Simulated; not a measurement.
# Hg4Br4S4Cu4, PBE: a self-consistent calculation at fixed positions

Program: an electronic-structure code (development build), plane waves with its own PAW datasets. The cell is strained, with displaced atoms. It was generated, and needn't be a real material.

## Input

Lengths are in Å, energies in eV and positions fractional. Keys for the starting density, mixing and convergence are left out.

```yaml
crystal:
  lattice:
    - [9.399444, -0.09815, -0.10212]
    - [-0.090058, 9.09043, -0.115933]
    - [-0.042219, -0.052237, 4.151328]
  atoms:
    - { symbol: Hg, position: [0.257149, 0.221103, 0.509995] }
    - { symbol: Hg, position: [0.755838, 0.768311, 0.490582] }
    - { symbol: Br, position: [0.249261, 0.970334, 0.990407] }
    - { symbol: Br, position: [0.756119, 0.02288, 0.003865] }
    - { symbol: Hg, position: [0.499074, 0.5064, 0.515298] }
    - { symbol: Hg, position: [0.006157, 0.494709, 0.511756] }
    - { symbol: S, position: [0.486558, 0.243361, 0.481001] }
    - { symbol: S, position: [0.520777, 0.778529, 0.507392] }
    - { symbol: S, position: [0.991636, 0.746412, 0.510903] }
    - { symbol: S, position: [0.012345, 0.241805, 0.50114] }
    - { symbol: Br, position: [0.255959, 0.538321, 0.008492] }
    - { symbol: Br, position: [0.758632, 0.478233, 0.000487] }
    - { symbol: Cu, position: [0.583821, 0.20752, 0.006384] }
    - { symbol: Cu, position: [0.416579, 0.790043, 0.979472] }
    - { symbol: Cu, position: [0.067836, 0.790251, 0.99648] }
    - { symbol: Cu, position: [0.917277, 0.214931, 0.014408] }
kpoints:
  mp_grid: { grid: [2, 2, 4], shift: [0.0, 0.5, 0.0] }
magnetization:
  spin_polarized: false
scf:
  occupations: { method: fermi_dirac }
  lower_state_search: "off"
hamiltonian:
  pseudopotentials: { kind: paw }
  xc: pbe
basis:
  ecutwfc: 420
```

## Result

- Free energy: -96498.0785 eV per cell, -6031.1299 eV per atom (its zero depends on the PAW datasets)
- Energy extrapolated to zero smearing: -96498.0781 eV per cell
- Valence electrons: 208
- k-points at the start of the run: 8
- Spin: not polarised

Electrons near each atom are the smooth valence density's integral over a sphere (radii in Å: Hg 1.40, Br 1.40, S 1.32, Cu 1.40). The spheres may overlap, only waves up to 11 Å⁻¹ are summed, and the values aren't ionic charges.

| Atom | Electrons |
|---|---|
| Hg 1 | 18.86 |
| Hg 2 | 18.88 |
| Br 3 | 6.22 |
| Br 4 | 6.22 |
| Hg 5 | 18.58 |
| Hg 6 | 18.73 |
| S 7 | 5.69 |
| S 8 | 5.59 |
| S 9 | 5.76 |
| S 10 | 5.63 |
| Br 11 | 6.08 |
| Br 12 | 6.06 |
| Cu 13 | 18.58 |
| Cu 14 | 18.66 |
| Cu 15 | 18.72 |
| Cu 16 | 18.70 |

Long-wave Fourier components of the smooth valence density, as its integral over the cell times exp(-iG·r), in electrons:

| h k l | d, Å | Re | Im |
|---|---|---|---|
| 1 0 0 | 9.396 | 1.13 | 0.85 |
| 0 1 0 | 9.087 | -12.6 | 1.10 |
| 1 -1 0 | 6.601 | -1.48 | -0.77 |
| 1 1 0 | 6.465 | -1.12 | 0.49 |
| 2 0 0 | 4.698 | 33.7 | 4.00 |
| 0 2 0 | 4.543 | -55.7 | -1.76 |
| 2 -1 0 | 4.209 | -24.8 | -1.17 |
| 0 0 1 | 4.150 | 6.16 | 2.91 |
| 2 1 0 | 4.138 | -26.4 | 2.09 |
| 1 -2 0 | 4.124 | -6.63 | -4.81 |
| 1 2 0 | 4.058 | 4.28 | 0.42 |
| 1 0 -1 | 3.826 | -2.99 | 3.97 |
| 0 1 -1 | 3.812 | 43.0 | 2.17 |
| 1 0 1 | 3.766 | 5.22 | -0.06 |

This state isn't known to be the ground state.
